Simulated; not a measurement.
# Cs4Br12Cd3, a composed functional: a self-consistent calculation at fixed positions

Program: an electronic-structure code (development build), plane waves with its own PAW datasets. The cell is a crystal's, with a point defect. It was generated, and needn't be a real material.

## Input

Lengths are in Å, energies in eV and positions fractional. Keys for the starting density, mixing and convergence are left out.

```yaml
crystal:
  lattice:
    - [7.909517, 0.044472, -0.213836]
    - [-4.099207, 6.878927, 6.92969]
    - [3.733284, -6.925257, 6.762748]
  atoms:
    - { symbol: Cs, position: [0.648808, 0.785459, 0.462419] }
    - { symbol: Cs, position: [0.619272, 0.271244, 0.997232] }
    - { symbol: Cs, position: [0.293386, 0.69777, 0.063153] }
    - { symbol: Cs, position: [0.36761, 0.211583, 0.526211] }
    - { symbol: Br, position: [0.157976, 0.045016, 0.214403] }
    - { symbol: Br, position: [0.171298, 0.539114, 0.700931] }
    - { symbol: Br, position: [0.324454, 0.453819, 0.313837] }
    - { symbol: Br, position: [0.319344, 0.967784, 0.776254] }
    - { symbol: Br, position: [0.100093, 0.76329, 0.488768] }
    - { symbol: Br, position: [0.157772, 0.296387, 0.955655] }
    - { symbol: Br, position: [0.823482, 0.444963, 0.267387] }
    - { symbol: Br, position: [0.869667, 0.99325, 0.777014] }
    - { symbol: Br, position: [0.68314, 0.045104, 0.227839] }
    - { symbol: Br, position: [0.634852, 0.550343, 0.707323] }
    - { symbol: Br, position: [0.864617, 0.726104, 0.030817] }
    - { symbol: Br, position: [0.832686, 0.207296, 0.531625] }
    - { symbol: Cd, position: [0.997397, 0.001406, 0.002851] }
    - { symbol: Cd, position: [0.980843, 0.511687, 0.488448] }
    - { symbol: Cd, position: [0.0284, 0.255214, 0.254487] }
kpoints:
  mp_grid: { grid: [3, 2, 2], shift: [0.5, 0.5, 0.0] }
magnetization:
  spin_polarized: false
scf:
  occupations: { method: fermi_dirac }
  lower_state_search: "off"
hamiltonian:
  pseudopotentials: { kind: paw }
  xc: { exchange: { slater: 0.85, pbe: 0.15 }, correlation: lyp }
basis:
  ecutwfc: 420
```

## Result

- Free energy: -78250.8242 eV per cell, -4118.4644 eV per atom (its zero depends on the PAW datasets)
- Energy extrapolated to zero smearing: -78250.5689 eV per cell
- Valence electrons: 180
- k-points at the start of the run: 6
- Spin: not polarised

Electrons near each atom are the smooth valence density's integral over a sphere (radii in Å: Cs 1.40, Br 1.40, Cd 1.40). The spheres may overlap, only waves up to 11 Å⁻¹ are summed, and the values aren't ionic charges.

| Atom | Electrons |
|---|---|
| Cs 1 | 6.63 |
| Cs 2 | 6.63 |
| Cs 3 | 6.63 |
| Cs 4 | 6.63 |
| Br 5 | 6.02 |
| Br 6 | 5.86 |
| Br 7 | 6.02 |
| Br 8 | 5.88 |
| Br 9 | 6.02 |
| Br 10 | 5.95 |
| Br 11 | 5.99 |
| Br 12 | 5.89 |
| Br 13 | 5.99 |
| Br 14 | 5.86 |
| Br 15 | 5.95 |
| Br 16 | 5.96 |
| Cd 17 | 18.55 |
| Cd 18 | 18.60 |
| Cd 19 | 18.61 |

Long-wave Fourier components of the smooth valence density, as its integral over the cell times exp(-iG·r), in electrons:

| h k l | d, Å | Re | Im |
|---|---|---|---|
| 0 0 1 | 9.762 | -3.42 | -22.7 |
| 0 1 0 | 9.700 | -0.59 | -20.2 |
| 1 -1 0 | 7.006 | 4.34 | 13.4 |
| 0 1 -1 | 6.924 | 55.7 | -4.70 |
| 1 0 0 | 6.895 | 54.6 | -2.40 |
| 0 1 1 | 6.839 | 15.8 | 0.46 |
| 1 -1 1 | 6.830 | 50.5 | 2.23 |
| 1 0 1 | 6.688 | 2.51 | -22.8 |
| 1 -1 -1 | 4.981 | 14.2 | -0.24 |
| 1 0 -1 | 4.957 | 2.09 | 13.9 |
| 1 -2 0 | 4.941 | 18.1 | 4.57 |
| 1 -2 1 | 4.893 | 6.26 | 8.60 |
| 0 0 2 | 4.881 | 19.2 | -1.83 |
| 0 2 0 | 4.850 | 12.9 | -6.65 |

This state isn't known to be the ground state.
